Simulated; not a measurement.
# GaCu2, a composed functional: a self-consistent calculation at fixed positions

Program: an electronic-structure code (development build), plane waves with its own PAW datasets. The cell is a crystal's, with a point defect. It was generated, and needn't be a real material.

## Input

Lengths are in Å, energies in eV and positions fractional. Keys for the starting density, mixing and convergence are left out.

```yaml
crystal:
  lattice:
    - [-0.02469, 3.117431, 3.135053]
    - [3.113891, 0.034966, 3.075397]
    - [3.13505, 3.078934, 0.013807]
  atoms:
    - { symbol: Ga, position: [0.018235, 0.988202, 0.989835] }
    - { symbol: Cu, position: [0.251769, 0.257859, 0.237108] }
    - { symbol: Cu, position: [0.748252, 0.74521, 0.742451] }
kpoints:
  mp_grid: { grid: [5, 5, 5], shift: [0.0, 0.0, 0.5] }
magnetization:
  spin_polarized: false
scf:
  occupations: { method: fermi_dirac }
  lower_state_search: "off"
hamiltonian:
  pseudopotentials: { kind: paw }
  xc:
    exchange: { pbe: { weight: 1.0, kappa: 1.225, mu: 0.1646 } }
    correlation: pbe
basis:
  ecutwfc: 420
```

## Result

- Free energy: -16966.2073 eV per cell, -5655.4024 eV per atom (its zero depends on the PAW datasets)
- Energy extrapolated to zero smearing: -16966.1829 eV per cell
- Valence electrons: 51
- k-points at the start of the run: 63
- Spin: not polarised

Electrons near each atom are the smooth valence density's integral over a sphere (radii in Å: Ga 1.40, Cu 1.40). The spheres may overlap, only waves up to 11 Å⁻¹ are summed, and the values aren't ionic charges.

| Atom | Electrons |
|---|---|
| Ga 1 | 11.85 |
| Cu 2 | 18.21 |
| Cu 3 | 18.21 |

Long-wave Fourier components of the smooth valence density, as its integral over the cell times exp(-iG·r), in electrons:

| h k l | d, Å | Re | Im |
|---|---|---|---|
| 1 0 0 | 3.633 | 9.48 | -1.14 |
| 1 1 1 | 3.595 | 10.9 | 0.29 |
| 0 0 1 | 3.572 | 10.3 | 0.66 |
| 0 1 0 | 3.540 | 8.49 | 0.74 |
| 0 1 1 | 3.137 | -20.4 | -0.33 |
| 1 1 0 | 3.097 | -20.2 | -0.09 |
| 1 0 1 | 3.080 | -20.1 | -2.36 |
| 1 0 -1 | 2.220 | 31.8 | -2.90 |
| 2 1 1 | 2.211 | 31.8 | 0.65 |
| 1 -1 0 | 2.199 | 31.7 | -1.16 |
| 1 1 2 | 2.197 | 31.6 | 3.53 |
| 1 2 1 | 2.188 | 31.6 | 1.81 |
| 0 1 -1 | 2.159 | 31.3 | -1.70 |
| 1 -1 -1 | 1.898 | 6.13 | -1.65 |

This state isn't known to be the ground state.
